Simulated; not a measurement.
# Na10Se5, PBE: a self-consistent calculation at fixed positions

Program: an electronic-structure code (development build), plane waves with its own PAW datasets. The cell is a slab in vacuum. It was generated, and needn't be a real material.

## Input

Lengths are in Å, energies in eV and positions fractional. Keys for the starting density, mixing and convergence are left out.

```yaml
crystal:
  lattice:
    - [4.780086, 0.0, 0.0]
    - [0.00143, 4.714528, 0.0]
    - [0.0, 0.0, 27.148194]
  atoms:
    - { symbol: Na, position: [0.131684, 0.372887, 0.031837] }
    - { symbol: Na, position: [0.617578, 0.886771, 0.154486] }
    - { symbol: Na, position: [0.099139, 0.37286, 0.274063] }
    - { symbol: Na, position: [0.597859, 0.873307, 0.396936] }
    - { symbol: Na, position: [0.076122, 0.379502, 0.520964] }
    - { symbol: Na, position: [0.626407, 0.886788, 0.031566] }
    - { symbol: Na, position: [0.125224, 0.356443, 0.149561] }
    - { symbol: Na, position: [0.610518, 0.885442, 0.275295] }
    - { symbol: Na, position: [0.092595, 0.378361, 0.400485] }
    - { symbol: Na, position: [0.608074, 0.860674, 0.521391] }
    - { symbol: Se, position: [0.620039, 0.383952, 0.091327] }
    - { symbol: Se, position: [0.094177, 0.879805, 0.21387] }
    - { symbol: Se, position: [0.610974, 0.374933, 0.335787] }
    - { symbol: Se, position: [0.091878, 0.884377, 0.460165] }
    - { symbol: Se, position: [0.607608, 0.386268, 0.583198] }
kpoints:
  mp_grid: { grid: [4, 4, 1], shift: [0.5, 0.5, 0.0] }
magnetization:
  spin_polarized: false
scf:
  occupations: { method: fermi_dirac }
  lower_state_search: "off"
hamiltonian:
  pseudopotentials: { kind: paw }
  xc: pbe
basis:
  ecutwfc: 420
```

## Result

- Free energy: -42221.7451 eV per cell, -2814.7830 eV per atom (its zero depends on the PAW datasets)
- Energy extrapolated to zero smearing: -42221.6130 eV per cell
- Valence electrons: 170
- k-points at the start of the run: 8
- Spin: not polarised

Electrons near each atom are the smooth valence density's integral over a sphere (radii in Å: Na 1.40, Se 1.40). The spheres may overlap, only waves up to 11 Å⁻¹ are summed, and the values aren't ionic charges.

| Atom | Electrons |
|---|---|
| Na 1 | 8.26 |
| Na 2 | 8.32 |
| Na 3 | 8.31 |
| Na 4 | 8.30 |
| Na 5 | 8.31 |
| Na 6 | 8.27 |
| Na 7 | 8.31 |
| Na 8 | 8.32 |
| Na 9 | 8.31 |
| Na 10 | 8.31 |
| Se 11 | 15.08 |
| Se 12 | 15.08 |
| Se 13 | 15.07 |
| Se 14 | 15.08 |
| Se 15 | 14.80 |

Long-wave Fourier components of the smooth valence density, as its integral over the cell times exp(-iG·r), in electrons:

| h k l | d, Å | Re | Im |
|---|---|---|---|
| 0 0 1 | 27.148 | -27.6 | -77.8 |
| 0 0 2 | 13.574 | 22.1 | -19.3 |
| 0 0 3 | 9.049 | -12.6 | -7.59 |
| 0 0 4 | 6.787 | 4.34 | -22.2 |
| 0 0 5 | 5.430 | 2.57 | -1.91 |
| 1 0 0 | 4.780 | -7.35 | 13.1 |
| 0 1 0 | 4.715 | -8.82 | -10.4 |
| 1 0 1 | 4.708 | -4.19 | -5.13 |
| 1 0 -1 | 4.708 | -2.98 | 4.22 |
| 0 1 1 | 4.645 | 0.71 | -8.51 |
| 0 1 -1 | 4.645 | -2.07 | 1.52 |
| 0 0 6 | 4.525 | -6.51 | -11.5 |
| 1 0 2 | 4.509 | 4.18 | 14.0 |
| 1 0 -2 | 4.509 | -11.2 | -4.89 |

This state isn't known to be the ground state.
